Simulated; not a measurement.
# CdTlH2, a composed functional: a self-consistent calculation at fixed positions

Program: an electronic-structure code (development build), plane waves with its own PAW datasets. The cell is a known structure type with other elements put in, then strained and with its atoms displaced. It was generated, and needn't be a real material.

## Input

Lengths are in Å, energies in eV and positions fractional. Keys for the starting density, mixing and convergence are left out.

```yaml
crystal:
  lattice:
    - [1.679288, 2.836536, -0.031703]
    - [-1.598489, 2.789886, -0.011721]
    - [-0.037333, -0.04684, 6.164842]
  atoms:
    - { symbol: Cd, position: [0.016337, 0.952949, 0.983837] }
    - { symbol: Tl, position: [0.008355, 0.00931, 0.496906] }
    - { symbol: H, position: [0.330022, 0.393455, 0.234648] }
    - { symbol: H, position: [0.707225, 0.636781, 0.745904] }
kpoints:
  mp_grid: { grid: [6, 6, 3], shift: [0.5, 0.5, 0.0] }
magnetization:
  spin_polarized: false
scf:
  occupations: { method: fermi_dirac }
  lower_state_search: "off"
hamiltonian:
  pseudopotentials: { kind: paw }
  xc:
    exchange: { pbe: { weight: 1.0, kappa: 1.029, mu: 0.1366 } }
    correlation: pbe
basis:
  ecutwfc: 420
```

## Result

- Free energy: -19522.1367 eV per cell, -4880.5342 eV per atom (its zero depends on the PAW datasets)
- Energy extrapolated to zero smearing: -19522.1269 eV per cell
- Valence electrons: 35
- k-points at the start of the run: 54
- Spin: not polarised

Electrons near each atom are the smooth valence density's integral over a sphere (radii in Å: Cd 1.40, Tl 1.40, H 0.66). The spheres may overlap, only waves up to 11 Å⁻¹ are summed, and the values aren't ionic charges.

| Atom | Electrons |
|---|---|
| Cd 1 | 18.66 |
| Tl 2 | 11.33 |
| H 3 | 0.54 |
| H 4 | 0.55 |

Long-wave Fourier components of the smooth valence density, as its integral over the cell times exp(-iG·r), in electrons:

| h k l | d, Å | Re | Im |
|---|---|---|---|
| 0 0 1 | 6.164 | 6.96 | 1.60 |
| 0 0 2 | 3.082 | 19.1 | 2.87 |
| 1 0 0 | 2.867 | 19.0 | -1.62 |
| 1 1 0 | 2.812 | 18.5 | 1.84 |
| 0 1 0 | 2.797 | 17.7 | 3.44 |
| 1 0 -1 | 2.618 | 7.09 | -2.24 |
| 1 0 1 | 2.582 | 5.16 | 0.24 |
| 1 1 -1 | 2.573 | 5.20 | 2.13 |
| 0 1 1 | 2.549 | 4.48 | 4.86 |
| 0 1 -1 | 2.544 | 6.73 | 2.60 |
| 1 1 1 | 2.544 | 6.73 | 3.80 |
| 1 0 -2 | 2.118 | 14.0 | -3.47 |
| 1 1 -2 | 2.093 | 14.1 | -0.79 |
| 1 0 2 | 2.080 | 14.0 | 0.92 |

This state isn't known to be the ground state.
